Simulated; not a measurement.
# SU, a composed functional: a self-consistent calculation at fixed positions

Program: an electronic-structure code (development build), plane waves with its own PAW datasets. The cell is a known structure type with other elements put in, at an estimated volume. It was generated, and needn't be a real material.

## Input

Lengths are in Å, energies in eV and positions fractional. Keys for the starting density, mixing and convergence are left out.

```yaml
crystal:
  lattice:
    - [0.0, 2.753645, 2.753645]
    - [2.753645, 0.0, 2.753645]
    - [2.753645, 2.753645, 0.0]
  atoms:
    - { symbol: S, position: [0.5, 0.5, 0.5] }
    - { symbol: U, position: [0.0, 0.0, 0.0], spin: 2.0 }
kpoints:
  mp_grid: { grid: [3, 3, 3], shift: [0, 0, 0] }
magnetization:
  spin_polarized: true
scf:
  occupations: { method: fermi_dirac }
hamiltonian:
  pseudopotentials: { kind: paw }
  xc: { preset: r2scan0, exx: 0.138 }
basis:
  ecutwfc: 500
```

## Result

The hybrid ran on the mesh above. Its free energy and density were then corrected to a 6×6×6 mesh, by adding the change that an r2SCAN run showed between the two meshes.

- Free energy: -15005.3371 eV per cell, -7502.6686 eV per atom (its zero depends on the PAW datasets)
- Valence electrons: 20
- Spin: collinear
- Total spin moment of the cell: about 2.8 μB

Electrons near each atom are the smooth valence density's integral over a sphere (radii in Å: S 1.32, U 1.40). The spheres may overlap, only waves up to 11 Å⁻¹ are summed, and the values aren't ionic charges. The spin moments are the program's own, from other spheres that don't overlap.

| Atom | Electrons | Spin moment, μB |
|---|---|---|
| S 1 | 5.71 | -0.02 |
| U 2 | 11.03 | 2.47 |

Long-wave Fourier components of the smooth valence density, as the integral over the cell of the density times exp(-iG·r), in electrons:

| h k l | d, Å | Re | Im |
|---|---|---|---|
| 0 0 1 | 3.180 | 3.15 | 0.00 |
| 0 1 0 | 3.180 | 3.15 | 0.00 |
| 1 0 0 | 3.180 | 3.15 | 0.00 |
| 1 1 1 | 3.180 | 3.12 | 0.00 |
| 0 1 1 | 2.754 | 7.01 | 0.00 |
| 1 0 1 | 2.754 | 7.01 | 0.00 |
| 1 1 0 | 2.754 | 7.01 | 0.00 |
| 0 1 -1 | 1.947 | 2.61 | 0.00 |
| 1 0 -1 | 1.947 | 2.61 | 0.00 |
| 1 1 2 | 1.947 | 2.59 | 0.00 |
| 1 2 1 | 1.947 | 2.59 | 0.00 |
| 1 -1 0 | 1.947 | 2.61 | 0.00 |
| 2 1 1 | 1.947 | 2.59 | 0.00 |
| 1 1 -1 | 1.661 | 0.69 | 0.00 |

This state isn't known to be the ground state. The atoms' spin moments are those before the correction to the finer mesh. An open f shell has many self-consistent states, and a run often ends in a higher one.
